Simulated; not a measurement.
# O8P2B2, PBE: a self-consistent calculation at fixed positions

Program: an electronic-structure code (development build), plane waves with its own PAW datasets. The cell is a known structure type with other elements put in, at an estimated volume. It was generated, and needn't be a real material.

## Input

Lengths are in Å, energies in eV and positions fractional. Keys for the starting density, mixing and convergence are left out.

```yaml
crystal:
  lattice:
    - [-3.267898, 3.267898, 2.877023]
    - [3.267898, -3.267898, 2.877023]
    - [3.267898, 3.267898, -2.877023]
  atoms:
    - { symbol: O, position: [0.54, 0.35, 0.19] }
    - { symbol: O, position: [0.1, 0.41, 0.31] }
    - { symbol: O, position: [0.16, 0.35, 0.81] }
    - { symbol: O, position: [0.1, 0.79, 0.69] }
    - { symbol: O, position: [0.21, 0.9, 0.31] }
    - { symbol: O, position: [0.65, 0.46, 0.81] }
    - { symbol: O, position: [0.59, 0.9, 0.69] }
    - { symbol: O, position: [0.65, 0.84, 0.19] }
    - { symbol: P, position: [0.5, 0.5, 0.0] }
    - { symbol: P, position: [0.25, 0.75, 0.5] }
    - { symbol: B, position: [0.0, 0.0, 0.0] }
    - { symbol: B, position: [0.75, 0.25, 0.5] }
kpoints:
  mp_grid: { grid: [4, 4, 4], shift: [0.5, 0.5, 0.5] }
magnetization:
  spin_polarized: false
scf:
  occupations: { method: fermi_dirac }
  lower_state_search: "off"
hamiltonian:
  pseudopotentials: { kind: paw }
  xc: pbe
basis:
  ecutwfc: 420
```

## Result

- Free energy: -6349.0793 eV per cell, -529.0899 eV per atom (its zero depends on the PAW datasets)
- Energy extrapolated to zero smearing: -6349.0157 eV per cell
- Valence electrons: 64
- k-points at the start of the run: 11
- Spin: not polarised

Electrons near each atom are the smooth valence density's integral over a sphere (radii in Å: O 0.95, P 1.39, B 1.15). The spheres may overlap, only waves up to 11 Å⁻¹ are summed, and the values aren't ionic charges.

| Atom | Electrons |
|---|---|
| O 1 | 5.82 |
| O 2 | 5.82 |
| O 3 | 5.82 |
| O 4 | 5.82 |
| O 5 | 5.82 |
| O 6 | 5.82 |
| O 7 | 5.82 |
| O 8 | 5.82 |
| P 9 | 10.28 |
| P 10 | 10.28 |
| B 11 | 1.66 |
| B 12 | 1.66 |

Long-wave Fourier components of the smooth valence density, as its integral over the cell times exp(-iG·r), in electrons:

| h k l | d, Å | Re | Im |
|---|---|---|---|
| 0 1 0 | 4.319 | -4.19 | 4.19 |
| 0 1 -1 | 4.319 | -4.19 | -4.19 |
| 1 0 0 | 4.319 | -4.19 | -4.19 |
| 1 0 -1 | 4.319 | -4.19 | 4.19 |
| 1 -1 1 | 3.268 | 10.6 | 0.00 |
| 1 -1 -1 | 3.268 | 10.6 | 0.00 |
| 2 -1 -1 | 2.606 | -5.90 | -5.90 |
| 0 1 1 | 2.606 | -5.90 | -5.90 |
| 0 1 -2 | 2.606 | -5.90 | 5.90 |
| 1 0 1 | 2.606 | -5.90 | 5.90 |
| 1 0 -2 | 2.606 | -5.90 | -5.90 |
| 1 -2 0 | 2.606 | -5.90 | 5.90 |
| 1 -2 1 | 2.606 | -5.90 | -5.90 |
| 2 -1 0 | 2.606 | -5.90 | 5.90 |

This state isn't known to be the ground state.
